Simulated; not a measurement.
# N8Eu4AuLi, PBE: a self-consistent calculation at fixed positions

Program: an electronic-structure code (development build), plane waves with its own PAW datasets. The cell is a slab in vacuum. It was generated, and needn't be a real material.

## Input

Lengths are in Å, energies in eV and positions fractional. Keys for the starting density, mixing and convergence are left out.

```yaml
crystal:
  lattice:
    - [5.802361, 0.0, 0.0]
    - [-0.073994, -5.802898, 0.0]
    - [0.0, 0.0, 17.405211]
  atoms:
    - { symbol: "N", position: [0.319086, 0.751931, 0.309309] }
    - { symbol: "N", position: [0.808548, 0.276201, 0.305001] }
    - { symbol: "N", position: [0.808913, 0.758925, 0.308368] }
    - { symbol: "N", position: [0.32421, 0.268133, 0.304518] }
    - { symbol: Eu, position: [0.07112, 0.003472, 0.054821] }
    - { symbol: Eu, position: [0.561526, 0.00789, 0.201397] }
    - { symbol: Eu, position: [0.069912, 0.507112, 0.202018] }
    - { symbol: Eu, position: [0.569571, 0.495592, 0.053674] }
    - { symbol: Au, position: [0.564199, 0.494709, 0.308517] }
    - { symbol: "N", position: [0.824818, 0.761447, 0.124532] }
    - { symbol: "N", position: [0.318913, 0.26083, 0.128202] }
    - { symbol: "N", position: [0.816382, 0.260773, 0.127008] }
    - { symbol: "N", position: [0.322267, 0.748559, 0.125239] }
    - { symbol: Li, position: [0.067865, 0.014951, 0.309646] }
kpoints:
  mp_grid: { grid: [3, 3, 1], shift: [0.5, 0.5, 0.0] }
magnetization:
  spin_polarized: false
scf:
  occupations: { method: fermi_dirac }
  lower_state_search: "off"
hamiltonian:
  pseudopotentials: { kind: paw }
  xc: pbe
basis:
  ecutwfc: 420
```

## Result

- Free energy: -51461.6601 eV per cell, -3675.8329 eV per atom (its zero depends on the PAW datasets)
- Energy extrapolated to zero smearing: -51460.1839 eV per cell
- Valence electrons: 130
- k-points at the start of the run: 5
- Spin: not polarised

Electrons near each atom are the smooth valence density's integral over a sphere (radii in Å: N 1.02, Eu 1.40, Au 1.40, Li 1.40). The spheres may overlap, only waves up to 11 Å⁻¹ are summed, and the values aren't ionic charges.

| Atom | Electrons |
|---|---|
| N 1 | 4.47 |
| N 2 | 4.60 |
| N 3 | 4.46 |
| N 4 | 4.62 |
| Eu 5 | 14.82 |
| Eu 6 | 14.70 |
| Eu 7 | 14.71 |
| Eu 8 | 14.83 |
| Au 9 | 18.41 |
| N 10 | 4.61 |
| N 11 | 4.64 |
| N 12 | 4.62 |
| N 13 | 4.62 |
| Li 14 | 3.04 |

Long-wave Fourier components of the smooth valence density, as its integral over the cell times exp(-iG·r), in electrons:

| h k l | d, Å | Re | Im |
|---|---|---|---|
| 0 0 1 | 17.405 | 40.2 | -95.9 |
| 0 0 2 | 8.703 | -31.5 | -30.7 |
| 0 1 0 | 5.803 | -15.1 | -1.42 |
| 1 0 0 | 5.802 | -13.8 | 4.86 |
| 0 0 3 | 5.802 | 11.7 | -3.01 |
| 0 1 1 | 5.505 | 3.87 | 13.2 |
| 0 1 -1 | 5.505 | 6.07 | -14.3 |
| 1 0 1 | 5.504 | 8.98 | 10.3 |
| 1 0 -1 | 5.504 | 0.07 | -14.8 |
| 0 1 2 | 4.828 | 9.98 | -8.50 |
| 0 1 -2 | 4.828 | 10.7 | 9.78 |
| 1 0 2 | 4.827 | 5.45 | -11.7 |
| 1 0 -2 | 4.827 | 13.4 | 4.90 |
| 0 0 4 | 4.351 | 0.39 | -34.4 |

This state isn't known to be the ground state.
